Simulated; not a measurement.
# Rh5Hf, PBE0: a self-consistent calculation at fixed positions

Program: an electronic-structure code (development build), plane waves with its own PAW datasets. The cell is a known structure type with other elements put in, then strained and with its atoms displaced. It was generated, and needn't be a real material.

## Input

Lengths are in Å, energies in eV and positions fractional. Keys for the starting density, mixing and convergence are left out.

```yaml
crystal:
  lattice:
    - [5.088212, -0.009527, 0.02515]
    - [-2.552356, 4.344515, -0.054239]
    - [0.020607, -0.03942, 4.101522]
  atoms:
    - { symbol: Rh, position: [0.341882, 0.64334, 0.982538] }
    - { symbol: Rh, position: [0.644033, 0.288818, 0.949416] }
    - { symbol: Hf, position: [0.958618, 0.944537, 0.015843] }
    - { symbol: Rh, position: [0.497135, 0.968514, 0.545621] }
    - { symbol: Rh, position: [0.523773, 0.494281, 0.493725] }
    - { symbol: Rh, position: [0.983526, 0.485792, 0.511174] }
kpoints:
  mp_grid: { grid: [3, 3, 3], shift: [0, 0, 0] }
magnetization:
  spin_polarized: false
scf:
  occupations: { method: fermi_dirac }
hamiltonian:
  pseudopotentials: { kind: paw }
  xc: pbe0
basis:
  ecutwfc: 420
```

## Result

The hybrid ran on the mesh above. Its free energy and density were then corrected to a 4×4×5 mesh, by adding the change that a PBE run showed between the two meshes.

- Free energy: -47739.1213 eV per cell, -7956.5202 eV per atom (its zero depends on the PAW datasets)
- Valence electrons: 111
- k-points at the start of the run: 14
- Spin: not polarised

Electrons near each atom are the smooth valence density's integral over a sphere (radii in Å: Rh 1.40, Hf 1.40). The spheres may overlap, only waves up to 11 Å⁻¹ are summed, and the values aren't ionic charges.

| Atom | Electrons |
|---|---|
| Rh 1 | 16.83 |
| Rh 2 | 17.06 |
| Hf 3 | 23.68 |
| Rh 4 | 17.11 |
| Rh 5 | 16.86 |
| Rh 6 | 16.81 |

Long-wave Fourier components of the smooth valence density, as its integral over the cell times exp(-iG·r), in electrons:

| h k l | d, Å | Re | Im |
|---|---|---|---|
| 1 -1 0 | 4.396 | -5.28 | 0.06 |
| 1 0 0 | 4.382 | -8.94 | 7.88 |
| 0 1 0 | 4.339 | -5.73 | 5.63 |
| 0 0 1 | 4.101 | 7.11 | 7.63 |
| 1 -1 1 | 3.026 | 18.6 | -7.47 |
| 0 1 -1 | 3.009 | 15.9 | 4.23 |
| 1 0 -1 | 2.996 | 15.8 | 7.22 |
| 1 0 1 | 2.993 | 13.5 | -5.24 |
| 1 -1 -1 | 2.972 | 16.8 | 9.11 |
| 0 1 1 | 2.952 | 20.4 | 3.14 |
| 2 -1 0 | 2.544 | 24.1 | 0.81 |
| 1 -2 0 | 2.519 | 22.1 | -8.45 |
| 1 1 0 | 2.511 | 20.7 | 8.42 |
| 2 -2 0 | 2.198 | 27.0 | -4.76 |

This state isn't known to be the ground state.
